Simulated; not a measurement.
# Bi2Be2P2S10, r2SCAN: a self-consistent calculation at fixed positions

Program: an electronic-structure code (development build), plane waves with its own PAW datasets. The cell is a known structure type with other elements put in, then strained and with its atoms displaced. It was generated, and needn't be a real material.

## Input

Lengths are in Å, energies in eV and positions fractional. Keys for the starting density, mixing and convergence are left out.

```yaml
crystal:
  lattice:
    - [6.200363, -0.012727, -0.059481]
    - [-0.249938, 7.227099, -0.067018]
    - [-1.267747, -2.713331, 8.530997]
  atoms:
    - { symbol: Bi, position: [0.274263, 0.3227, 0.559046] }
    - { symbol: Bi, position: [0.717106, 0.682763, 0.452743] }
    - { symbol: Be, position: [0.493051, 0.260947, 0.001535] }
    - { symbol: Be, position: [0.487355, 0.724134, 0.997985] }
    - { symbol: P, position: [0.713264, 0.124895, 0.276873] }
    - { symbol: P, position: [0.276456, 0.892114, 0.734725] }
    - { symbol: S, position: [0.402454, 0.061777, 0.17852] }
    - { symbol: S, position: [0.598279, 0.936666, 0.8267] }
    - { symbol: S, position: [0.32389, 0.532827, 0.140732] }
    - { symbol: S, position: [0.671147, 0.462186, 0.870747] }
    - { symbol: S, position: [0.83148, 0.302778, 0.173677] }
    - { symbol: S, position: [0.161164, 0.707377, 0.814467] }
    - { symbol: S, position: [0.159317, 0.166532, 0.835629] }
    - { symbol: S, position: [0.855839, 0.84771, 0.178083] }
    - { symbol: S, position: [0.773886, 0.195941, 0.498549] }
    - { symbol: S, position: [0.221957, 0.819986, 0.496438] }
kpoints:
  mp_grid: { grid: [3, 3, 2], shift: [0.0, 0.5, 0.0] }
magnetization:
  spin_polarized: false
scf:
  occupations: { method: fermi_dirac, width: 0.0267 }
  lower_state_search: "off"
hamiltonian:
  pseudopotentials: { kind: paw }
  xc: r2scan
basis:
  ecutwfc: 500
```

## Result

- Free energy: -35585.7948 eV per cell, -2224.1122 eV per atom (its zero depends on the PAW datasets)
- Energy extrapolated to zero smearing: -35585.7802 eV per cell
- Valence electrons: 104
- k-points at the start of the run: 10
- Spin: not polarised

Electrons near each atom are the smooth valence density's integral over a sphere (radii in Å: Bi 1.40, Be 1.31, P 1.39, S 1.32). The spheres may overlap, only waves up to 11 Å⁻¹ are summed, and the values aren't ionic charges.

| Atom | Electrons |
|---|---|
| Bi 1 | 12.41 |
| Bi 2 | 12.41 |
| Be 3 | 1.57 |
| Be 4 | 1.43 |
| P 5 | 5.94 |
| P 6 | 5.93 |
| S 7 | 5.50 |
| S 8 | 5.45 |
| S 9 | 5.09 |
| S 10 | 5.09 |
| S 11 | 5.46 |
| S 12 | 5.62 |
| S 13 | 5.32 |
| S 14 | 5.20 |
| S 15 | 5.55 |
| S 16 | 5.36 |

Long-wave Fourier components of the smooth valence density, as its integral over the cell times exp(-iG·r), in electrons:

| h k l | d, Å | Re | Im |
|---|---|---|---|
| 0 0 1 | 8.492 | -12.1 | 0.39 |
| 0 1 0 | 6.864 | 0.45 | -0.59 |
| 0 1 -1 | 6.408 | 4.61 | -0.57 |
| 1 0 0 | 6.109 | -9.03 | -0.48 |
| 1 0 -1 | 5.408 | -18.6 | -0.47 |
| 1 -1 0 | 4.773 | 7.10 | -0.43 |
| 0 1 1 | 4.671 | 3.55 | -1.04 |
| 1 0 1 | 4.606 | 14.0 | -0.26 |
| 1 1 -1 | 4.526 | 3.60 | 1.28 |
| 1 1 0 | 4.379 | -6.08 | -0.09 |
| 1 -1 1 | 4.324 | -8.58 | 0.18 |
| 0 1 -2 | 4.255 | -0.75 | -1.37 |
| 0 0 2 | 4.246 | 4.99 | -0.29 |
| 1 -1 -1 | 4.015 | -13.5 | -1.38 |

This state isn't known to be the ground state.
